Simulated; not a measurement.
# Ge6ZrCo6, PBE: a self-consistent calculation at fixed positions

Program: an electronic-structure code (development build), plane waves with its own PAW datasets. The cell is strained, with displaced atoms. It was generated, and needn't be a real material.

## Input

Lengths are in Å, energies in eV and positions fractional. Keys for the starting density, mixing and convergence are left out.

```yaml
crystal:
  lattice:
    - [2.563678, 4.437355, 0.006735]
    - [-2.557842, 4.433986, -0.002749]
    - [0.014631, 0.003551, 7.93969]
  atoms:
    - { symbol: Ge, position: [0.32159, 0.340728, 0.97865] }
    - { symbol: Ge, position: [0.668908, 0.67893, 0.979356] }
    - { symbol: Ge, position: [0.033752, 0.974887, 0.334388] }
    - { symbol: Ge, position: [0.996327, 0.985041, 0.648528] }
    - { symbol: Zr, position: [0.979562, 0.014548, 0.005666] }
    - { symbol: Co, position: [0.501605, 0.494496, 0.253831] }
    - { symbol: Co, position: [0.504117, 0.003924, 0.229006] }
    - { symbol: Co, position: [0.986587, 0.536266, 0.261932] }
    - { symbol: Co, position: [0.986817, 0.512898, 0.761832] }
    - { symbol: Co, position: [0.480097, 0.012115, 0.748594] }
    - { symbol: Co, position: [0.498983, 0.498678, 0.753511] }
    - { symbol: Ge, position: [0.312442, 0.339669, 0.510473] }
    - { symbol: Ge, position: [0.688922, 0.655378, 0.503901] }
kpoints:
  mp_grid: { grid: [4, 4, 3], shift: [0.5, 0.0, 0.0] }
magnetization:
  spin_polarized: false
scf:
  occupations: { method: fermi_dirac }
  lower_state_search: "off"
hamiltonian:
  pseudopotentials: { kind: paw }
  xc: pbe
basis:
  ecutwfc: 420
```

## Result

- Free energy: -60713.9390 eV per cell, -4670.3030 eV per atom (its zero depends on the PAW datasets)
- Energy extrapolated to zero smearing: -60713.7808 eV per cell
- Valence electrons: 198
- k-points at the start of the run: 24
- Spin: not polarised

Electrons near each atom are the smooth valence density's integral over a sphere (radii in Å: Ge 1.40, Zr 1.40, Co 1.39). The spheres may overlap, only waves up to 11 Å⁻¹ are summed, and the values aren't ionic charges.

| Atom | Electrons |
|---|---|
| Ge 1 | 13.41 |
| Ge 2 | 13.43 |
| Ge 3 | 13.16 |
| Ge 4 | 13.03 |
| Zr 5 | 10.06 |
| Co 6 | 16.85 |
| Co 7 | 16.86 |
| Co 8 | 16.95 |
| Co 9 | 17.23 |
| Co 10 | 17.13 |
| Co 11 | 17.08 |
| Ge 12 | 13.17 |
| Ge 13 | 13.18 |

Long-wave Fourier components of the smooth valence density, as its integral over the cell times exp(-iG·r), in electrons:

| h k l | d, Å | Re | Im |
|---|---|---|---|
| 0 0 1 | 7.940 | -2.01 | 3.61 |
| 1 0 0 | 4.438 | -17.6 | -0.29 |
| 1 1 0 | 4.436 | -23.6 | 3.98 |
| 0 1 0 | 4.433 | -21.6 | 5.02 |
| 0 0 2 | 3.970 | -42.0 | 3.93 |
| 1 0 1 | 3.880 | -7.16 | -0.76 |
| 0 1 -1 | 3.875 | -4.64 | 1.52 |
| 1 1 1 | 3.874 | -4.16 | -3.11 |
| 1 1 -1 | 3.871 | -7.36 | 3.72 |
| 1 0 -1 | 3.868 | -8.62 | 4.16 |
| 0 1 1 | 3.866 | 2.13 | -4.57 |
| 1 0 2 | 2.964 | 8.63 | 3.73 |
| 0 1 -2 | 2.961 | 5.70 | 8.13 |
| 1 1 2 | 2.959 | 3.40 | -3.99 |

This state isn't known to be the ground state.
